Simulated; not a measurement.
# AuO2H2, a composed functional: a self-consistent calculation at fixed positions

Program: an electronic-structure code (development build), plane waves with its own PAW datasets. The cell is a known structure type with other elements put in, at an estimated volume. It was generated, and needn't be a real material.

## Input

Lengths are in Å, energies in eV and positions fractional. Keys for the starting density, mixing and convergence are left out.

```yaml
crystal:
  lattice:
    - [1.608363, 2.785765, 0.0]
    - [-1.608363, 2.785765, 0.0]
    - [0.0, 0.0, 4.87935]
  atoms:
    - { symbol: Au, position: [0.0, 0.0, 0.0] }
    - { symbol: O, position: [0.3333, 0.3334, 0.2216] }
    - { symbol: O, position: [0.6667, 0.6666, 0.7784] }
    - { symbol: H, position: [0.3333, 0.3334, 0.4303] }
    - { symbol: H, position: [0.6667, 0.6666, 0.5697] }
kpoints:
  mp_grid: { grid: [4, 4, 3], shift: [0, 0, 0] }
magnetization:
  spin_polarized: false
scf:
  occupations: { method: fermi_dirac, width: 0.0465 }
hamiltonian:
  pseudopotentials: { kind: paw }
  xc: { preset: r2scan0, exx: 0.227 }
basis:
  ecutwfc: 500
```

## Result

The hybrid ran on the mesh above. Its free energy and density were then corrected to a 6×6×4 mesh, by adding the change that an r2SCAN run showed between the two meshes.

- Free energy: -14323.5619 eV per cell, -2864.7124 eV per atom (its zero depends on the PAW datasets)
- Valence electrons: 33
- k-points at the start of the run: 17
- Spin: not polarised

Electrons near each atom are the smooth valence density's integral over a sphere (radii in Å: Au 1.40, O 0.95, H 0.66). The spheres may overlap, only waves up to 11 Å⁻¹ are summed, and the values aren't ionic charges.

| Atom | Electrons |
|---|---|
| Au 1 | 18.10 |
| O 2 | 5.85 |
| O 3 | 5.85 |
| H 4 | 0.94 |
| H 5 | 0.94 |

Long-wave Fourier components of the smooth valence density, as its integral over the cell times exp(-iG·r), in electrons:

| h k l | d, Å | Re | Im |
|---|---|---|---|
| 0 0 1 | 4.879 | 16.2 | 0.00 |
| 0 1 0 | 2.786 | 6.30 | 0.00 |
| 1 0 0 | 2.786 | 6.31 | 0.00 |
| 1 1 0 | 2.786 | 6.31 | 0.00 |
| 0 0 2 | 2.440 | 2.74 | 0.00 |
| 0 1 1 | 2.419 | 2.40 | 0.00 |
| 0 1 -1 | 2.419 | 15.9 | 0.00 |
| 1 0 1 | 2.419 | 2.41 | 0.00 |
| 1 0 -1 | 2.419 | 15.9 | 0.00 |
| 1 1 1 | 2.419 | 15.9 | 0.00 |
| 1 1 -1 | 2.419 | 2.41 | 0.00 |
| 0 1 2 | 1.835 | 7.30 | 0.00 |
| 0 1 -2 | 1.835 | 9.68 | 0.00 |
| 1 0 2 | 1.835 | 7.31 | 0.00 |

This state isn't known to be the ground state.
